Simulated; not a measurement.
# O4Na2Mn2, r2SCAN +U: a self-consistent calculation at fixed positions

Program: an electronic-structure code (development build), plane waves with its own PAW datasets. The cell matches entry 1527918 of the Crystallography Open Database, at 1.028 times its volume per atom.

## Input

Lengths are in Å, energies in eV and positions fractional. Keys for the starting density, mixing and convergence are left out.

```yaml
crystal:
  lattice:
    - [5.68106323, 0.0, 0.0]
    - [5.10614568, -1.44296988, -5.3634484]
    - [5.10614568, 1.44296988, -5.3634484]
  atoms:
    - { symbol: O, position: [0.1755, 0.1025, 0.1025] }
    - { symbol: O, position: [0.6755, 0.6025, 0.6025] }
    - { symbol: O, position: [0.3245, 0.3975, 0.3975] }
    - { symbol: O, position: [0.8245, 0.8975, 0.8975] }
    - { symbol: Na, position: [0.25, 0.25, 0.25] }
    - { symbol: Na, position: [0.75, 0.75, 0.75] }
    - { symbol: Mn, position: [0.0, 0.0, 0.0] }
    - { symbol: Mn, position: [0.5, 0.5, 0.5] }
kpoints:
  mp_grid: { grid: [5, 6, 6], shift: [0.5, 0.5, 0.5] }
magnetization:
  spin_polarized: true
scf:
  occupations: { method: fermi_dirac, width: 0.0448 }
hamiltonian:
  pseudopotentials: { kind: paw }
  xc: r2scan
  hubbard:
    projectors: all-electron-ortho-atomic
    sites: [{ species: Mn, l: d, u_eff: 6.0 }]
basis:
  ecutwfc: 500
```

## Result

- Free energy: -13061.0365 eV per cell, -1632.6296 eV per atom (its zero depends on the PAW datasets)
- Energy extrapolated to zero smearing: -13061.0365 eV per cell
- Valence electrons: 72
- k-points at the start of the run: 54
- Spin: collinear
- Total spin moment of the cell: about 8.0 μB

Electrons near each atom are the smooth valence density's integral over a sphere (radii in Å: O 0.95, Na 1.40, Mn 1.40). The spheres may overlap, only waves up to 11 Å⁻¹ are summed, and the values aren't ionic charges. The spin moments are the program's own, from other spheres that don't overlap.

| Atom | Electrons | Spin moment, μB |
|---|---|---|
| O 1 | 5.74 | -0.10 |
| O 2 | 5.74 | -0.10 |
| O 3 | 5.74 | -0.10 |
| O 4 | 5.74 | -0.10 |
| Na 5 | 8.51 | 0.00 |
| Na 6 | 8.51 | 0.00 |
| Mn 7 | 14.68 | 3.64 |
| Mn 8 | 14.68 | 3.64 |

Long-wave Fourier components of the smooth valence density, as its integral over the cell times exp(-iG·r), in electrons:

| h k l | d, Å | Re | Im |
|---|---|---|---|
| 0 1 1 | 5.363 | 16.2 | 0.00 |
| 2 2 2 | 2.824 | 7.85 | 0.00 |
| 0 2 2 | 2.682 | 17.5 | 0.00 |
| 2 1 1 | 2.617 | 15.8 | 0.00 |
| 1 0 1 | 2.527 | 3.10 | 0.00 |
| 1 1 0 | 2.527 | 3.10 | 0.00 |
| 1 1 2 | 2.472 | 14.7 | 0.00 |
| 1 2 1 | 2.472 | 14.7 | 0.00 |
| 2 3 3 | 2.396 | 44.3 | 0.00 |
| 1 0 -1 | 2.136 | 39.2 | 0.00 |
| 1 -1 0 | 2.136 | 39.2 | 0.00 |
| 2 0 0 | 2.057 | -2.91 | 0.00 |
| 1 2 3 | 2.041 | -0.24 | 0.00 |
| 1 3 2 | 2.041 | -0.24 | 0.00 |

This state isn't known to be the ground state.
